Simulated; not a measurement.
# In4Na3, a composed functional: a self-consistent calculation at fixed positions

Program: an electronic-structure code (development build), plane waves with its own PAW datasets. The cell is a crystal's, with a point defect. It was generated, and needn't be a real material.

## Input

Lengths are in Å, energies in eV and positions fractional. Keys for the starting density, mixing and convergence are left out.

```yaml
crystal:
  lattice:
    - [-3.927924, -0.097692, 3.686009]
    - [3.864417, 0.349623, 3.622503]
    - [0.447314, 7.097885, 0.251931]
  atoms:
    - { symbol: In, position: [0.967143, 0.991149, 0.493837] }
    - { symbol: In, position: [0.49646, 0.50485, 0.998454] }
    - { symbol: In, position: [0.018348, 0.484975, 0.760633] }
    - { symbol: In, position: [0.473256, 0.996819, 0.242049] }
    - { symbol: Na, position: [0.982495, 0.011472, 0.993815] }
    - { symbol: Na, position: [0.507845, 0.510731, 0.488923] }
    - { symbol: Na, position: [0.0053, 0.500429, 0.255017] }
kpoints:
  mp_grid: { grid: [4, 4, 3], shift: [0.5, 0.5, 0.0] }
magnetization:
  spin_polarized: false
scf:
  occupations: { method: cold, width: 0.1583 }
  lower_state_search: "off"
hamiltonian:
  pseudopotentials: { kind: paw }
  xc: { exchange: r2scan, correlation: pbesol }
basis:
  ecutwfc: 500
```

## Result

- Free energy: -26955.1521 eV per cell, -3850.7360 eV per atom (its zero depends on the PAW datasets)
- Energy extrapolated to zero smearing: -26955.1512 eV per cell
- Valence electrons: 79
- k-points at the start of the run: 24
- Spin: not polarised

Electrons near each atom are the smooth valence density's integral over a sphere (radii in Å: In 1.40, Na 1.40). The spheres may overlap, only waves up to 11 Å⁻¹ are summed, and the values aren't ionic charges.

| Atom | Electrons |
|---|---|
| In 1 | 11.36 |
| In 2 | 11.36 |
| In 3 | 11.39 |
| In 4 | 11.41 |
| Na 5 | 8.27 |
| Na 6 | 8.25 |
| Na 7 | 8.28 |

Long-wave Fourier components of the smooth valence density, as its integral over the cell times exp(-iG·r), in electrons:

| h k l | d, Å | Re | Im |
|---|---|---|---|
| 0 0 1 | 7.047 | 1.10 | -8.85 |
| 1 0 0 | 5.373 | 7.69 | -0.08 |
| 0 1 0 | 5.250 | -7.77 | 0.11 |
| 0 1 1 | 4.508 | -3.53 | -13.3 |
| 1 0 -1 | 4.339 | -3.83 | -14.1 |
| 1 0 1 | 4.210 | -5.01 | 10.0 |
| 0 1 -1 | 3.964 | -5.11 | 9.51 |
| 1 -1 0 | 3.874 | 7.26 | 4.11 |
| 1 1 0 | 3.647 | 6.88 | 0.34 |
| 1 -1 -1 | 3.583 | 2.06 | -6.32 |
| 0 0 2 | 3.524 | 6.99 | 3.09 |
| 1 1 1 | 3.338 | -1.84 | 5.04 |
| 1 -1 1 | 3.233 | -3.33 | 6.80 |
| 1 1 -1 | 3.148 | 1.00 | -7.24 |

This state isn't known to be the ground state.
